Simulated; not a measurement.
# ReO6MgSr2, PBE: a self-consistent calculation at fixed positions

Program: an electronic-structure code (development build), plane waves with its own PAW datasets. The cell is strained, with displaced atoms. It was generated, and needn't be a real material.

## Input

Lengths are in Å, energies in eV and positions fractional. Keys for the starting density, mixing and convergence are left out.

```yaml
crystal:
  lattice:
    - [0.08225, 5.489337, 0.008202]
    - [5.465738, 0.08225, 0.010405]
    - [2.766595, 2.77996, -3.960446]
  atoms:
    - { symbol: Re, position: [0.989573, 0.998699, 0.018004] }
    - { symbol: O, position: [0.251634, 0.259925, 0.987521] }
    - { symbol: O, position: [0.235765, 0.741473, 0.009724] }
    - { symbol: O, position: [0.760567, 0.755691, 0.999504] }
    - { symbol: O, position: [0.759569, 0.251181, 0.99598] }
    - { symbol: Mg, position: [0.500021, 0.497143, 0.001058] }
    - { symbol: O, position: [0.247107, 0.250725, 0.514729] }
    - { symbol: O, position: [0.751366, 0.752547, 0.506663] }
    - { symbol: Sr, position: [0.765809, 0.256717, 0.492229] }
    - { symbol: Sr, position: [0.263386, 0.754198, 0.480075] }
kpoints:
  mp_grid: { grid: [4, 4, 5], shift: [0.5, 0.5, 0.5] }
magnetization:
  spin_polarized: false
scf:
  occupations: { method: fermi_dirac }
  lower_state_search: "off"
hamiltonian:
  pseudopotentials: { kind: paw }
  xc: pbe
basis:
  ecutwfc: 420
```

## Result

- Free energy: -23294.3140 eV per cell, -2329.4314 eV per atom (its zero depends on the PAW datasets)
- Energy extrapolated to zero smearing: -23294.2441 eV per cell
- Valence electrons: 81
- k-points at the start of the run: 40
- Spin: not polarised

Electrons near each atom are the smooth valence density's integral over a sphere (radii in Å: Re 1.40, O 0.95, Mg 1.40, Sr 1.40). The spheres may overlap, only waves up to 11 Å⁻¹ are summed, and the values aren't ionic charges.

| Atom | Electrons |
|---|---|
| Re 1 | 14.71 |
| O 2 | 5.76 |
| O 3 | 5.77 |
| O 4 | 5.75 |
| O 5 | 5.81 |
| Mg 6 | 10.37 |
| O 7 | 5.72 |
| O 8 | 5.75 |
| Sr 9 | 8.06 |
| Sr 10 | 8.06 |

Long-wave Fourier components of the smooth valence density, as its integral over the cell times exp(-iG·r), in electrons:

| h k l | d, Å | Re | Im |
|---|---|---|---|
| 1 0 0 | 4.520 | 3.98 | 0.64 |
| 0 1 0 | 4.509 | 2.12 | -0.06 |
| 1 0 1 | 4.508 | 3.19 | -0.47 |
| 0 1 1 | 4.493 | 3.80 | -1.15 |
| 0 0 1 | 3.970 | 16.1 | -1.34 |
| 1 1 1 | 3.931 | 16.1 | 0.10 |
| 1 -1 0 | 3.815 | 16.1 | 1.47 |
| 1 1 0 | 2.800 | 14.1 | 0.73 |
| 1 1 2 | 2.787 | 14.1 | 0.59 |
| 1 -1 1 | 2.752 | 13.9 | 0.78 |
| 1 -1 -1 | 2.750 | 13.8 | -1.08 |
| 2 0 1 | 2.744 | 13.9 | -0.99 |
| 0 2 1 | 2.732 | 13.8 | -0.84 |
| 1 0 -1 | 2.386 | 0.30 | 1.05 |

This state isn't known to be the ground state.
